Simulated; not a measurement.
# Tl3AsCo3, a composed functional: a self-consistent calculation at fixed positions

Program: an electronic-structure code (development build), plane waves with its own PAW datasets. The cell is a known structure type with other elements put in, then strained and with its atoms displaced. It was generated, and needn't be a real material.

## Input

Lengths are in Å, energies in eV and positions fractional. Keys for the starting density, mixing and convergence are left out.

```yaml
crystal:
  lattice:
    - [5.674562, -0.030828, -0.078128]
    - [-1.581392, 5.43615, 0.080536]
    - [-1.610203, -1.979626, 5.133914]
  atoms:
    - { symbol: Tl, position: [0.005064, 0.999099, 0.617695] }
    - { symbol: Tl, position: [0.603129, 0.991049, 0.987161] }
    - { symbol: Tl, position: [0.995465, 0.599979, 0.993841] }
    - { symbol: As, position: [0.443718, 0.444405, 0.440556] }
    - { symbol: Co, position: [0.432817, 0.429357, 0.062907] }
    - { symbol: Co, position: [0.061459, 0.429735, 0.424485] }
    - { symbol: Co, position: [0.438603, 0.062415, 0.431104] }
kpoints:
  mp_grid: { grid: [2, 2, 2], shift: [0, 0, 0] }
magnetization:
  spin_polarized: false
scf:
  occupations: { method: fermi_dirac }
hamiltonian:
  pseudopotentials: { kind: paw }
  xc:
    exchange: pbe
    correlation: pbe
    exx: { coeff: 0.115, omega: 0.196 }
basis:
  ecutwfc: 420
```

## Result

The hybrid ran on the mesh above. Its free energy and density were then corrected to a 4×4×4 mesh, by adding the change that a PBE run showed between the two meshes.

- Free energy: -54563.0183 eV per cell, -7794.7169 eV per atom (its zero depends on the PAW datasets)
- Valence electrons: 105
- k-points at the start of the run: 8
- Spin: not polarised

Electrons near each atom are the smooth valence density's integral over a sphere (radii in Å: Tl 1.40, As 1.40, Co 1.39). The spheres may overlap, only waves up to 11 Å⁻¹ are summed, and the values aren't ionic charges.

| Atom | Electrons |
|---|---|
| Tl 1 | 11.20 |
| Tl 2 | 11.20 |
| Tl 3 | 11.21 |
| As 4 | 14.59 |
| Co 5 | 16.48 |
| Co 6 | 16.47 |
| Co 7 | 16.43 |

Long-wave Fourier components of the smooth valence density, as its integral over the cell times exp(-iG·r), in electrons:

| h k l | d, Å | Re | Im |
|---|---|---|---|
| 0 0 1 | 5.133 | -12.4 | -15.8 |
| 0 1 0 | 5.079 | -13.3 | -16.6 |
| 1 0 0 | 5.018 | -13.6 | -16.0 |
| 1 0 -1 | 4.580 | 2.56 | -0.45 |
| 1 -1 0 | 4.540 | 1.33 | 0.24 |
| 0 1 -1 | 4.487 | 2.27 | -1.72 |
| 1 -1 -1 | 3.461 | 0.47 | -3.55 |
| 1 1 -1 | 3.345 | 0.00 | 2.33 |
| 1 -1 1 | 3.344 | 1.67 | 3.33 |
| 0 1 1 | 3.104 | -14.4 | 25.7 |
| 1 0 1 | 3.047 | -13.1 | 23.8 |
| 1 1 0 | 3.037 | -14.1 | 23.3 |
| 1 0 -2 | 2.757 | -18.1 | -3.45 |
| 1 -2 0 | 2.724 | -17.1 | -4.07 |

This state isn't known to be the ground state.
